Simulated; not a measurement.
# SeCd, PBE: a self-consistent calculation at fixed positions

Program: an electronic-structure code (development build), plane waves with its own PAW datasets. The cell is a known structure type with other elements put in, at an estimated volume. It was generated, and needn't be a real material.

## Input

Lengths are in Å, energies in eV and positions fractional. Keys for the starting density, mixing and convergence are left out.

```yaml
crystal:
  lattice:
    - [0.0, 3.020409, 3.020409]
    - [3.020409, 0.0, 3.020409]
    - [3.020409, 3.020409, 0.0]
  atoms:
    - { symbol: Se, position: [0.0, 0.0, 0.0] }
    - { symbol: Cd, position: [0.25, 0.25, 0.25] }
kpoints:
  mp_grid: { grid: [5, 5, 5], shift: [0.0, 0.0, 0.0] }
magnetization:
  spin_polarized: false
scf:
  occupations: { method: fermi_dirac }
  lower_state_search: "off"
hamiltonian:
  pseudopotentials: { kind: paw }
  xc: pbe
basis:
  ecutwfc: 420
```

## Result

- Free energy: -13724.7312 eV per cell, -6862.3656 eV per atom (its zero depends on the PAW datasets)
- Energy extrapolated to zero smearing: -13724.7306 eV per cell
- Valence electrons: 36
- k-points at the start of the run: 10
- Spin: not polarised

Electrons near each atom are the smooth valence density's integral over a sphere (radii in Å: Se 1.40, Cd 1.40). The spheres may overlap, only waves up to 11 Å⁻¹ are summed, and the values aren't ionic charges.

| Atom | Electrons |
|---|---|
| Se 1 | 15.12 |
| Cd 2 | 18.81 |

Long-wave Fourier components of the smooth valence density, as its integral over the cell times exp(-iG·r), in electrons:

| h k l | d, Å | Re | Im |
|---|---|---|---|
| 0 0 1 | 3.488 | 11.9 | -14.7 |
| 0 1 0 | 3.488 | 11.9 | -14.7 |
| 1 0 0 | 3.488 | 11.9 | -14.7 |
| 1 1 1 | 3.488 | 11.9 | 14.7 |
| 0 1 1 | 3.020 | -2.57 | 0.00 |
| 1 0 1 | 3.020 | -2.57 | 0.00 |
| 1 1 0 | 3.020 | -2.57 | 0.00 |
| 0 1 -1 | 2.136 | 18.3 | 0.00 |
| 1 0 -1 | 2.136 | 18.3 | 0.00 |
| 1 1 2 | 2.136 | 18.3 | 0.00 |
| 1 2 1 | 2.136 | 18.3 | 0.00 |
| 1 -1 0 | 2.136 | 18.3 | 0.00 |
| 2 1 1 | 2.136 | 18.3 | 0.00 |
| 0 1 2 | 1.821 | 7.01 | 8.15 |

This state isn't known to be the ground state.
